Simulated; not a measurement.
# Ge2BLi4, a composed functional: a self-consistent calculation at fixed positions

Program: an electronic-structure code (development build), plane waves with its own PAW datasets. The cell is strained, with displaced atoms. It was generated, and needn't be a real material.

## Input

Lengths are in Å, energies in eV and positions fractional. Keys for the starting density, mixing and convergence are left out.

```yaml
crystal:
  lattice:
    - [4.463985, -0.064599, -0.156444]
    - [-2.287937, 3.882472, 0.033385]
    - [-2.464827, 1.244808, 6.273377]
  atoms:
    - { symbol: Ge, position: [0.393093, 0.656142, 0.19443] }
    - { symbol: Ge, position: [0.369587, 0.806235, 0.804443] }
    - { symbol: B, position: [0.096278, 0.829543, 0.372809] }
    - { symbol: Li, position: [0.822523, 0.160382, 0.491396] }
    - { symbol: Li, position: [0.647383, 0.286024, 0.110252] }
    - { symbol: Li, position: [0.908398, 0.93589, 0.962433] }
    - { symbol: Li, position: [0.56457, 0.43336, 0.637788] }
kpoints:
  mp_grid: { grid: [5, 5, 3], shift: [0.5, 0.0, 0.0] }
magnetization:
  spin_polarized: false
scf:
  occupations: { method: fermi_dirac }
  lower_state_search: "off"
hamiltonian:
  pseudopotentials: { kind: paw }
  xc: { exchange: r2scan, correlation: pbesol }
basis:
  ecutwfc: 500
```

## Result

- Free energy: -9593.7990 eV per cell, -1370.5427 eV per atom (its zero depends on the PAW datasets)
- Energy extrapolated to zero smearing: -9593.7653 eV per cell
- Valence electrons: 43
- k-points at the start of the run: 38
- Spin: not polarised

Electrons near each atom are the smooth valence density's integral over a sphere (radii in Å: Ge 1.40, B 1.15, Li 1.40). The spheres may overlap, only waves up to 11 Å⁻¹ are summed, and the values aren't ionic charges.

| Atom | Electrons |
|---|---|
| Ge 1 | 12.90 |
| Ge 2 | 13.00 |
| B 3 | 2.18 |
| Li 4 | 2.58 |
| Li 5 | 2.80 |
| Li 6 | 3.13 |
| Li 7 | 2.68 |

Long-wave Fourier components of the smooth valence density, as its integral over the cell times exp(-iG·r), in electrons:

| h k l | d, Å | Re | Im |
|---|---|---|---|
| 0 0 1 | 6.197 | 7.11 | -0.89 |
| 1 -1 -1 | 3.861 | -7.52 | 10.9 |
| 0 1 0 | 3.787 | -0.69 | 17.1 |
| 1 0 0 | 3.677 | -14.9 | -10.1 |
| 1 0 -1 | 3.614 | -5.92 | -3.79 |
| 1 -1 0 | 3.540 | -9.82 | 12.0 |
| 0 1 1 | 3.525 | -0.72 | 14.5 |
| 0 0 2 | 3.099 | -11.8 | -1.21 |
| 1 -1 -2 | 3.065 | 5.71 | -3.95 |
| 0 1 -1 | 3.001 | 1.37 | -0.74 |
| 1 0 1 | 2.846 | -3.83 | -3.92 |
| 1 0 -2 | 2.761 | 9.90 | 7.26 |
| 0 1 2 | 2.642 | -0.03 | -4.83 |
| 1 -1 1 | 2.630 | 2.56 | -1.30 |

This state isn't known to be the ground state.
